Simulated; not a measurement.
# In2Ir3Se2, revPBE with spin-orbit coupling: a self-consistent calculation at fixed positions

Program: an electronic-structure code (development build), plane waves with its own PAW datasets. The cell is a known structure type with other elements put in, at an estimated volume. It was generated, and needn't be a real material.

## Input

Lengths are in Å, energies in eV and positions fractional. Keys for the starting density, mixing and convergence are left out.

```yaml
crystal:
  lattice:
    - [0.0, -3.191175, 4.583626]
    - [2.703012, -1.696255, -4.583626]
    - [3.067067, 1.696255, 4.583626]
  atoms:
    - { symbol: In, position: [0.0, 0.0, 0.0] }
    - { symbol: Ir, position: [0.0, 0.5, 0.5], spin: 1, spin_axis: [0.53155, 0.29397, 0.79438] }
    - { symbol: Ir, position: [0.5, 0.0, 0.5], spin: 1, spin_axis: [0.53155, 0.29397, 0.79438] }
    - { symbol: Ir, position: [0.0, 0.0, 0.5], spin: 1, spin_axis: [0.53155, 0.29397, 0.79438] }
    - { symbol: Se, position: [0.721, 0.279, 0.837] }
    - { symbol: Se, position: [0.279, 0.721, 0.163] }
    - { symbol: In, position: [0.5, 0.5, 0.5] }
kpoints:
  mp_grid: { grid: [4, 4, 4], shift: [0.0, 0.0, 0.5] }
magnetization:
  noncollinear: true
  spin_orbit: true
scf:
  occupations: { method: fermi_dirac, width: 0.0242 }
hamiltonian:
  pseudopotentials: { kind: paw_fr }
  xc: revpbe
basis:
  ecutwfc: 420
```

## Result

- Free energy: -58088.3435 eV per cell, -8298.3348 eV per atom (its zero depends on the PAW datasets)
- Energy extrapolated to zero smearing: -58088.3379 eV per cell
- Valence electrons: 109
- k-points at the start of the run: 32
- Spin: spinor wavefunctions, with every site's spin moment under 0.01 μB

Electrons near each atom are the smooth valence density's integral over a sphere (radii in Å: In 1.40, Ir 1.40, Se 1.40). The spheres may overlap, only waves up to 11 Å⁻¹ are summed, and the values aren't ionic charges.

| Atom | Electrons |
|---|---|
| In 1 | 11.43 |
| Ir 2 | 16.38 |
| Ir 3 | 16.38 |
| Ir 4 | 16.38 |
| Se 5 | 15.74 |
| Se 6 | 15.74 |
| In 7 | 11.55 |

Long-wave Fourier components of the smooth valence density, as its integral over the cell times exp(-iG·r), in electrons:

| h k l | d, Å | Re | Im |
|---|---|---|---|
| 0 0 1 | 4.785 | -26.9 | 0.00 |
| 1 0 0 | 4.584 | 8.55 | 0.00 |
| 0 1 0 | 4.584 | 8.55 | 0.00 |
| 1 -1 1 | 4.584 | 8.55 | 0.00 |
| 0 1 -1 | 4.011 | -17.4 | 0.00 |
| 1 0 1 | 4.011 | -17.4 | 0.00 |
| 1 -1 0 | 4.011 | -17.4 | 0.00 |
| 1 0 -1 | 2.882 | 20.7 | 0.00 |
| 0 1 1 | 2.882 | 20.7 | 0.00 |
| 1 -1 2 | 2.882 | 20.7 | 0.00 |
| 1 1 0 | 2.792 | 25.4 | 0.00 |
| 2 -1 1 | 2.792 | 25.4 | 0.00 |
| 1 -2 1 | 2.792 | 25.4 | 0.00 |
| 0 1 -2 | 2.469 | -7.19 | 0.00 |

This state isn't known to be the ground state.
